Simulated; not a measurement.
# CsCdN3O6, PBE: a self-consistent calculation at fixed positions

Program: an electronic-structure code (development build), plane waves with its own PAW datasets. The cell is strained, with displaced atoms. It was generated, and needn't be a real material.

## Input

Lengths are in Å, energies in eV and positions fractional. Keys for the starting density, mixing and convergence are left out.

```yaml
crystal:
  lattice:
    - [5.406476, 0.001039, 0.003245]
    - [0.001039, 5.406985, 0.003048]
    - [0.003245, 0.003048, 5.414472]
  atoms:
    - { symbol: Cs, position: [0.009305, 0.998647, 0.998874] }
    - { symbol: Cd, position: [0.471433, 0.502791, 0.498651] }
    - { symbol: "N", position: [0.001405, 0.500556, 0.506509] }
    - { symbol: "N", position: [0.499209, 0.989249, 0.506692] }
    - { symbol: "N", position: [0.498954, 0.489036, 0.014022] }
    - { symbol: O, position: [0.998927, 0.249283, 0.506642] }
    - { symbol: O, position: [0.012028, 0.751999, 0.490548] }
    - { symbol: O, position: [0.51396, 0.997335, 0.242237] }
    - { symbol: O, position: [0.485889, 0.005697, 0.751677] }
    - { symbol: O, position: [0.236702, 0.49961, 0.00529] }
    - { symbol: O, position: [0.755073, 0.496531, 0.025777] }
kpoints:
  mp_grid: { grid: [4, 4, 4], shift: [0.5, 0.5, 0.5] }
magnetization:
  spin_polarized: false
scf:
  occupations: { method: fermi_dirac }
  lower_state_search: "off"
hamiltonian:
  pseudopotentials: { kind: paw }
  xc: pbe
basis:
  ecutwfc: 420
```

## Result

- Free energy: -18459.5183 eV per cell, -1678.1380 eV per atom (its zero depends on the PAW datasets)
- Energy extrapolated to zero smearing: -18459.2755 eV per cell
- Valence electrons: 80
- k-points at the start of the run: 32
- Spin: not polarised

Electrons near each atom are the smooth valence density's integral over a sphere (radii in Å: Cs 1.40, Cd 1.40, N 1.02, O 0.95). The spheres may overlap, only waves up to 11 Å⁻¹ are summed, and the values aren't ionic charges.

| Atom | Electrons |
|---|---|
| Cs 1 | 6.73 |
| Cd 2 | 18.55 |
| N 3 | 5.28 |
| N 4 | 5.20 |
| N 5 | 5.09 |
| O 6 | 5.64 |
| O 7 | 5.63 |
| O 8 | 5.52 |
| O 9 | 5.68 |
| O 10 | 5.55 |
| O 11 | 5.59 |

Long-wave Fourier components of the smooth valence density, as its integral over the cell times exp(-iG·r), in electrons:

| h k l | d, Å | Re | Im |
|---|---|---|---|
| 0 0 1 | 5.415 | -15.1 | -1.29 |
| 0 1 0 | 5.407 | -15.3 | 0.14 |
| 1 0 0 | 5.407 | -14.5 | -3.89 |
| 0 1 1 | 3.828 | 7.36 | 0.43 |
| 1 0 1 | 3.828 | 7.91 | 3.19 |
| 1 1 0 | 3.824 | 6.22 | 2.36 |
| 0 1 -1 | 3.824 | 5.94 | -2.32 |
| 1 0 -1 | 3.824 | 4.99 | 2.40 |
| 1 -1 0 | 3.822 | 5.16 | 2.62 |
| 1 1 1 | 3.126 | -1.49 | -2.43 |
| 1 -1 1 | 3.123 | -1.33 | -3.94 |
| 1 -1 -1 | 3.123 | -1.33 | -2.80 |
| 1 1 -1 | 3.121 | -2.47 | -1.10 |
| 0 0 2 | 2.707 | 30.8 | -2.41 |

This state isn't known to be the ground state.
